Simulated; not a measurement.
# Ta2Rh2, a composed functional: a self-consistent calculation at fixed positions

Program: an electronic-structure code (development build), plane waves with its own PAW datasets. The cell is a known structure type with other elements put in, at an estimated volume. It was generated, and needn't be a real material.

## Input

Lengths are in Å, energies in eV and positions fractional. Keys for the starting density, mixing and convergence are left out.

```yaml
crystal:
  lattice:
    - [1.71122216, 2.96392277, 0.0]
    - [-1.71122216, 2.96392277, 0.0]
    - [0.0, 0.0, 5.31859457]
  atoms:
    - { symbol: Ta, position: [0.0, 0.0, 0.0] }
    - { symbol: Ta, position: [0.0, 0.0, 0.5] }
    - { symbol: Rh, position: [0.33333, 0.33334, 0.25] }
    - { symbol: Rh, position: [0.66666, 0.66667, 0.75] }
kpoints:
  mp_grid: { grid: [6, 6, 4], shift: [0.0, 0.0, 0.5] }
magnetization:
  spin_polarized: false
scf:
  occupations: { method: fermi_dirac }
  lower_state_search: "off"
hamiltonian:
  pseudopotentials: { kind: paw }
  xc: { exchange: rpbe, correlation: none }
basis:
  ecutwfc: 420
```

## Result

- Free energy: -32330.2954 eV per cell, -8082.5739 eV per atom (its zero depends on the PAW datasets)
- Energy extrapolated to zero smearing: -32330.2461 eV per cell
- Valence electrons: 60
- k-points at the start of the run: 14
- Spin: not polarised

Electrons near each atom are the smooth valence density's integral over a sphere (radii in Å: Ta 1.40, Rh 1.40). The spheres may overlap, only waves up to 11 Å⁻¹ are summed, and the values aren't ionic charges.

| Atom | Electrons |
|---|---|
| Ta 1 | 12.35 |
| Ta 2 | 12.35 |
| Rh 3 | 17.47 |
| Rh 4 | 17.47 |

Long-wave Fourier components of the smooth valence density, as its integral over the cell times exp(-iG·r), in electrons:

| h k l | d, Å | Re | Im |
|---|---|---|---|
| 1 1 0 | 2.964 | 2.45 | 0.00 |
| 0 1 0 | 2.964 | 2.45 | 0.00 |
| 1 0 0 | 2.964 | 2.45 | 0.00 |
| 0 0 2 | 2.659 | -7.96 | 0.00 |
| 1 1 1 | 2.589 | 16.2 | 0.00 |
| 1 1 -1 | 2.589 | -16.2 | 0.00 |
| 0 1 1 | 2.589 | -16.2 | 0.00 |
| 0 1 -1 | 2.589 | 16.2 | 0.00 |
| 1 0 1 | 2.589 | -16.2 | 0.00 |
| 1 0 -1 | 2.589 | 16.2 | 0.00 |
| 1 1 2 | 1.979 | 13.3 | 0.00 |
| 1 1 -2 | 1.979 | 13.3 | 0.00 |
| 0 1 2 | 1.979 | 13.3 | 0.00 |
| 0 1 -2 | 1.979 | 13.3 | 0.00 |

This state isn't known to be the ground state.
